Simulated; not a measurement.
# Pb2SrTi2, HSE06: a self-consistent calculation at fixed positions

Program: an electronic-structure code (development build), plane waves with its own PAW datasets. The cell is a known structure type with other elements put in, at an estimated volume. It was generated, and needn't be a real material.

## Input

Lengths are in Å, energies in eV and positions fractional. Keys for the starting density, mixing and convergence are left out.

```yaml
crystal:
  lattice:
    - [0.0, 4.40790451, 0.0]
    - [4.40790451, 0.0, 0.0]
    - [2.20395225, 2.20395225, -5.52964623]
  atoms:
    - { symbol: Pb, position: [0.378, 0.378, 0.244], spin: 0.0 }
    - { symbol: Pb, position: [0.622, 0.622, 0.756], spin: 0.0 }
    - { symbol: Sr, position: [0.0, 0.0, 0.0], spin: 0.0 }
    - { symbol: Ti, position: [0.75, 0.25, 0.5], spin: 1.0 }
    - { symbol: Ti, position: [0.25, 0.75, 0.5], spin: 1.0 }
kpoints:
  mp_grid: { grid: [5, 5, 3], shift: [0, 0, 0] }
magnetization:
  spin_polarized: true
scf:
  occupations: { method: gaussian, width: 0.1122 }
hamiltonian:
  pseudopotentials: { kind: paw }
  xc: hse06
basis:
  ecutwfc: 420
```

## Result

- Free energy: -32363.5998 eV per cell, -6472.7200 eV per atom (its zero depends on the PAW datasets)
- Energy extrapolated to zero smearing: -32363.5937 eV per cell
- Valence electrons: 62
- k-points at the start of the run: 24
- Spin: collinear
- Total spin moment of the cell: about 2.0 μB

Electrons near each atom are the smooth valence density's integral over a sphere (radii in Å: Pb 1.40, Sr 1.40, Ti 1.40). The spheres may overlap, only waves up to 11 Å⁻¹ are summed, and the values aren't ionic charges. The spin moments are the program's own, from other spheres that don't overlap.

| Atom | Electrons | Spin moment, μB |
|---|---|---|
| Pb 1 | 12.62 | -0.03 |
| Pb 2 | 12.62 | -0.03 |
| Sr 3 | 8.12 | 0.01 |
| Ti 4 | 11.04 | 0.75 |
| Ti 5 | 11.04 | 0.75 |

Long-wave Fourier components of the smooth valence density, as its integral over the cell times exp(-iG·r), in electrons:

| h k l | d, Å | Re | Im |
|---|---|---|---|
| 0 0 1 | 5.530 | -11.8 | 0.00 |
| 0 1 0 | 4.095 | -7.82 | 0.00 |
| 0 1 1 | 4.095 | -7.82 | 0.00 |
| 1 0 0 | 4.095 | -7.82 | 0.00 |
| 1 0 1 | 4.095 | -7.82 | 0.00 |
| 1 1 1 | 3.117 | 5.54 | 0.00 |
| 1 -1 0 | 3.117 | 5.54 | 0.00 |
| 0 1 -1 | 2.828 | 13.7 | 0.00 |
| 1 0 -1 | 2.828 | 13.7 | 0.00 |
| 0 1 2 | 2.828 | 13.7 | 0.00 |
| 1 0 2 | 2.828 | 13.7 | 0.00 |
| 0 0 2 | 2.765 | 3.80 | 0.00 |
| 1 1 0 | 2.715 | 17.8 | 0.00 |
| 1 1 2 | 2.715 | 17.8 | 0.00 |

This state isn't known to be the ground state.
